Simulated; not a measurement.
# NGeCa3, r2SCAN: a self-consistent calculation at fixed positions

Program: an electronic-structure code (development build), plane waves with its own PAW datasets. The cell is strained, with displaced atoms. It was generated, and needn't be a real material.

## Input

Lengths are in Å, energies in eV and positions fractional. Keys for the starting density, mixing and convergence are left out.

```yaml
crystal:
  lattice:
    - [4.74913, -0.003897, -0.002696]
    - [-0.003897, 4.745475, 0.002827]
    - [-0.002696, 0.002827, 4.766009]
  atoms:
    - { symbol: "N", position: [0.518446, 0.452707, 0.503045] }
    - { symbol: Ge, position: [0.967843, 0.005835, 0.016518] }
    - { symbol: Ca, position: [0.996528, 0.516006, 0.511944] }
    - { symbol: Ca, position: [0.493414, 0.020388, 0.535338] }
    - { symbol: Ca, position: [0.502811, 0.50881, 0.024712] }
kpoints:
  mp_grid: { grid: [4, 4, 4], shift: [0.5, 0.5, 0.0] }
magnetization:
  spin_polarized: false
scf:
  occupations: { method: fermi_dirac }
  lower_state_search: "off"
hamiltonian:
  pseudopotentials: { kind: paw }
  xc: r2scan
basis:
  ecutwfc: 500
```

## Result

- Free energy: -10156.6453 eV per cell, -2031.3291 eV per atom (its zero depends on the PAW datasets)
- Energy extrapolated to zero smearing: -10156.5840 eV per cell
- Valence electrons: 49
- k-points at the start of the run: 32
- Spin: not polarised

Electrons near each atom are the smooth valence density's integral over a sphere (radii in Å: N 1.02, Ge 1.40, Ca 1.40). The spheres may overlap, only waves up to 11 Å⁻¹ are summed, and the values aren't ionic charges.

| Atom | Electrons |
|---|---|
| N 1 | 4.88 |
| Ge 2 | 12.86 |
| Ca 3 | 8.56 |
| Ca 4 | 8.72 |
| Ca 5 | 8.57 |

Long-wave Fourier components of the smooth valence density, as its integral over the cell times exp(-iG·r), in electrons:

| h k l | d, Å | Re | Im |
|---|---|---|---|
| 0 0 1 | 4.766 | -0.14 | -0.10 |
| 1 0 0 | 4.749 | -0.41 | 2.94 |
| 0 1 0 | 4.745 | 0.03 | -1.60 |
| 1 0 -1 | 3.366 | 7.58 | 2.90 |
| 0 1 1 | 3.365 | 8.32 | 1.97 |
| 1 0 1 | 3.362 | 8.11 | 0.76 |
| 0 1 -1 | 3.361 | 7.99 | 0.58 |
| 1 -1 0 | 3.360 | 7.67 | -0.70 |
| 1 1 0 | 3.354 | 7.96 | 2.99 |
| 1 -1 -1 | 2.748 | 20.6 | 8.35 |
| 1 -1 1 | 2.744 | 21.6 | 1.96 |
| 1 1 1 | 2.743 | 21.0 | -3.51 |
| 1 1 -1 | 2.743 | 21.1 | 2.89 |
| 0 0 2 | 2.383 | 23.8 | -5.79 |

This state isn't known to be the ground state.
